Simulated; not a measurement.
# Ni4Cl8, PBE: a self-consistent calculation at fixed positions

Program: an electronic-structure code (development build), plane waves with its own PAW datasets. The cell is a slab in vacuum. It was generated, and needn't be a real material.

## Input

Lengths are in Å, energies in eV and positions fractional. Keys for the starting density, mixing and convergence are left out.

```yaml
crystal:
  lattice:
    - [3.581052, 0.0, 0.0]
    - [-1.480619, 5.998986, 0.0]
    - [0.0, 0.0, 22.825836]
  atoms:
    - { symbol: Ni, position: [0.926712, 0.017067, 0.018029] }
    - { symbol: Ni, position: [0.496197, 0.102802, 0.146124] }
    - { symbol: Ni, position: [0.031646, 0.174566, 0.279347] }
    - { symbol: Ni, position: [0.614071, 0.291851, 0.406841] }
    - { symbol: Cl, position: [0.892446, 0.842396, 0.112848] }
    - { symbol: Cl, position: [0.400777, 0.933355, 0.240876] }
    - { symbol: Cl, position: [0.030909, 0.031702, 0.368458] }
    - { symbol: Cl, position: [0.546487, 0.105027, 0.504883] }
    - { symbol: Cl, position: [0.561877, 0.247084, 0.051033] }
    - { symbol: Cl, position: [0.130975, 0.357943, 0.180444] }
    - { symbol: Cl, position: [0.696395, 0.462143, 0.310715] }
    - { symbol: Cl, position: [0.248219, 0.541063, 0.434905] }
kpoints:
  mp_grid: { grid: [5, 3, 1], shift: [0.0, 0.5, 0.0] }
magnetization:
  spin_polarized: false
scf:
  occupations: { method: fermi_dirac }
  lower_state_search: "off"
hamiltonian:
  pseudopotentials: { kind: paw }
  xc: pbe
basis:
  ecutwfc: 420
```

## Result

- Free energy: -31997.0175 eV per cell, -2666.4181 eV per atom (its zero depends on the PAW datasets)
- Energy extrapolated to zero smearing: -31996.5877 eV per cell
- Valence electrons: 128
- k-points at the start of the run: 8
- Spin: not polarised

Electrons near each atom are the smooth valence density's integral over a sphere (radii in Å: Ni 1.38, Cl 1.28). The spheres may overlap, only waves up to 11 Å⁻¹ are summed, and the values aren't ionic charges.

| Atom | Electrons |
|---|---|
| Ni 1 | 17.16 |
| Ni 2 | 17.32 |
| Ni 3 | 17.32 |
| Ni 4 | 17.20 |
| Cl 5 | 6.18 |
| Cl 6 | 6.18 |
| Cl 7 | 6.18 |
| Cl 8 | 5.99 |
| Cl 9 | 6.23 |
| Cl 10 | 6.16 |
| Cl 11 | 6.13 |
| Cl 12 | 6.10 |

Long-wave Fourier components of the smooth valence density, as its integral over the cell times exp(-iG·r), in electrons:

| h k l | d, Å | Re | Im |
|---|---|---|---|
| 0 0 1 | 22.826 | 4.96 | -77.6 |
| 0 0 2 | 11.413 | 4.30 | 0.68 |
| 0 0 3 | 7.609 | 7.66 | -23.6 |
| 0 1 0 | 5.999 | 36.8 | -50.1 |
| 0 1 1 | 5.802 | -6.48 | -9.95 |
| 0 1 -1 | 5.802 | 59.3 | 25.9 |
| 0 0 4 | 5.707 | 2.06 | -0.29 |
| 0 1 2 | 5.310 | 14.4 | -17.3 |
| 0 1 -2 | 5.310 | -2.98 | 24.3 |
| 0 1 3 | 4.711 | -3.29 | -2.61 |
| 0 1 -3 | 4.711 | 11.2 | -5.22 |
| 0 0 5 | 4.565 | 9.93 | -8.60 |
| 0 1 4 | 4.135 | 14.9 | -10.4 |
| 0 1 -4 | 4.135 | 10.3 | 13.8 |

This state isn't known to be the ground state.
